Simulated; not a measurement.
# SeIn2, r2SCAN: a self-consistent calculation at fixed positions

Program: an electronic-structure code (development build), plane waves with its own PAW datasets. The cell is a known structure type with other elements put in, then strained and with its atoms displaced. It was generated, and needn't be a real material.

## Input

Lengths are in Å, energies in eV and positions fractional. Keys for the starting density, mixing and convergence are left out.

```yaml
crystal:
  lattice:
    - [0.081391, 3.484029, 3.547053]
    - [3.593831, 0.032773, 3.595672]
    - [3.569842, 3.508658, 0.056762]
  atoms:
    - { symbol: Se, position: [0.01797, 0.968713, 0.005733] }
    - { symbol: In, position: [0.225033, 0.252815, 0.251592] }
    - { symbol: In, position: [0.726073, 0.755701, 0.766641] }
kpoints:
  mp_grid: { grid: [5, 5, 5], shift: [0.0, 0.5, 0.0] }
magnetization:
  spin_polarized: false
scf:
  occupations: { method: fermi_dirac }
  lower_state_search: "off"
hamiltonian:
  pseudopotentials: { kind: paw }
  xc: r2scan
basis:
  ecutwfc: 500
```

## Result

- Free energy: -16701.9260 eV per cell, -5567.3087 eV per atom (its zero depends on the PAW datasets)
- Energy extrapolated to zero smearing: -16701.9160 eV per cell
- Valence electrons: 42
- k-points at the start of the run: 63
- Spin: not polarised

Electrons near each atom are the smooth valence density's integral over a sphere (radii in Å: Se 1.40, In 1.40). The spheres may overlap, only waves up to 11 Å⁻¹ are summed, and the values aren't ionic charges.

| Atom | Electrons |
|---|---|
| Se 1 | 14.96 |
| In 2 | 11.35 |
| In 3 | 11.36 |

Long-wave Fourier components of the smooth valence density, as its integral over the cell times exp(-iG·r), in electrons:

| h k l | d, Å | Re | Im |
|---|---|---|---|
| 1 1 1 | 4.131 | 11.8 | 0.53 |
| 0 1 0 | 4.080 | 12.8 | 2.51 |
| 0 0 1 | 4.044 | 13.7 | -0.51 |
| 1 0 0 | 4.006 | 12.7 | -1.43 |
| 1 1 0 | 3.542 | -5.09 | -1.16 |
| 0 1 1 | 3.540 | -5.26 | 3.32 |
| 1 0 1 | 3.480 | -5.12 | -3.35 |
| 1 2 1 | 2.542 | 22.2 | 2.90 |
| 1 1 2 | 2.502 | 22.1 | 0.27 |
| 2 1 1 | 2.485 | 21.7 | 2.13 |
| 0 1 -1 | 2.480 | 21.7 | 2.57 |
| 1 0 -1 | 2.467 | 21.6 | 1.86 |
| 1 -1 0 | 2.461 | 21.2 | -0.66 |
| 1 2 2 | 2.159 | 9.36 | 1.72 |

This state isn't known to be the ground state.
